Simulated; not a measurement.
# I2C6N2H4, r2SCAN: a self-consistent calculation at fixed positions

Program: an electronic-structure code (development build), plane waves with its own PAW datasets. The cell is strained, with displaced atoms. It was generated, and needn't be a real material.

## Input

Lengths are in Å, energies in eV and positions fractional. Keys for the starting density, mixing and convergence are left out.

```yaml
crystal:
  lattice:
    - [4.165564, 0.032903, -0.046963]
    - [-0.367829, 7.182934, -0.043983]
    - [-1.391083, -3.1406, 6.845779]
  atoms:
    - { symbol: I, position: [0.844492, 0.291865, 0.68423] }
    - { symbol: I, position: [0.18982, 0.705215, 0.336995] }
    - { symbol: C, position: [0.951623, 0.436582, 0.533244] }
    - { symbol: C, position: [0.023638, 0.556524, 0.446058] }
    - { symbol: "N", position: [0.627768, 0.092437, 0.897671] }
    - { symbol: "N", position: [0.40099, 0.922862, 0.123956] }
    - { symbol: C, position: [0.611767, 0.892204, 0.848698] }
    - { symbol: C, position: [0.397594, 0.112219, 0.165487] }
    - { symbol: H, position: [0.687806, 0.768356, 0.727999] }
    - { symbol: H, position: [0.320439, 0.216747, 0.26975] }
    - { symbol: C, position: [0.510035, 0.809044, 0.964511] }
    - { symbol: C, position: [0.509828, 0.189605, 0.027947] }
    - { symbol: H, position: [0.503069, 0.658213, 0.910278] }
    - { symbol: H, position: [0.528163, 0.345861, 0.072982] }
kpoints:
  mp_grid: { grid: [5, 3, 3], shift: [0.0, 0.0, 0.0] }
magnetization:
  spin_polarized: false
scf:
  occupations: { method: gaussian, width: 0.1065 }
  lower_state_search: "off"
hamiltonian:
  pseudopotentials: { kind: paw }
  xc: r2scan
basis:
  ecutwfc: 500
```

## Result

- Free energy: -17391.8810 eV per cell, -1242.2772 eV per atom (its zero depends on the PAW datasets)
- Energy extrapolated to zero smearing: -17391.8810 eV per cell
- Valence electrons: 72
- k-points at the start of the run: 23
- Spin: not polarised

Electrons near each atom are the smooth valence density's integral over a sphere (radii in Å: I 1.40, C 1.06, N 1.02, H 0.66). The spheres may overlap, only waves up to 11 Å⁻¹ are summed, and the values aren't ionic charges.

| Atom | Electrons |
|---|---|
| I 1 | 15.22 |
| I 2 | 15.44 |
| C 3 | 4.15 |
| C 4 | 4.35 |
| N 5 | 5.84 |
| N 6 | 5.61 |
| C 7 | 4.92 |
| C 8 | 4.99 |
| H 9 | 0.85 |
| H 10 | 1.04 |
| C 11 | 5.00 |
| C 12 | 5.27 |
| H 13 | 1.02 |
| H 14 | 0.97 |

Long-wave Fourier components of the smooth valence density, as the integral over the cell of the density times exp(-iG·r), in electrons:

| h k l | d, Å | Re | Im |
|---|---|---|---|
| 0 0 1 | 6.809 | -1.70 | 0.08 |
| 0 1 0 | 6.513 | 0.53 | -0.60 |
| 0 1 -1 | 6.191 | -1.04 | -1.57 |
| 1 0 0 | 4.048 | -1.28 | 0.40 |
| 0 1 1 | 3.946 | 34.8 | -1.82 |
| 1 0 -1 | 3.901 | 2.72 | 0.07 |
| 0 1 -2 | 3.733 | 21.1 | 3.15 |
| 1 -1 0 | 3.670 | -36.8 | 2.66 |
| 0 2 -1 | 3.586 | 16.4 | 2.13 |
| 1 1 -1 | 3.523 | -21.0 | 0.82 |
| 0 0 2 | 3.404 | -5.16 | 2.63 |
| 1 -1 1 | 3.268 | -4.30 | 0.62 |
| 0 2 0 | 3.256 | -16.0 | -0.65 |
| 1 1 0 | 3.245 | 1.91 | -1.34 |

This state isn't known to be the ground state.
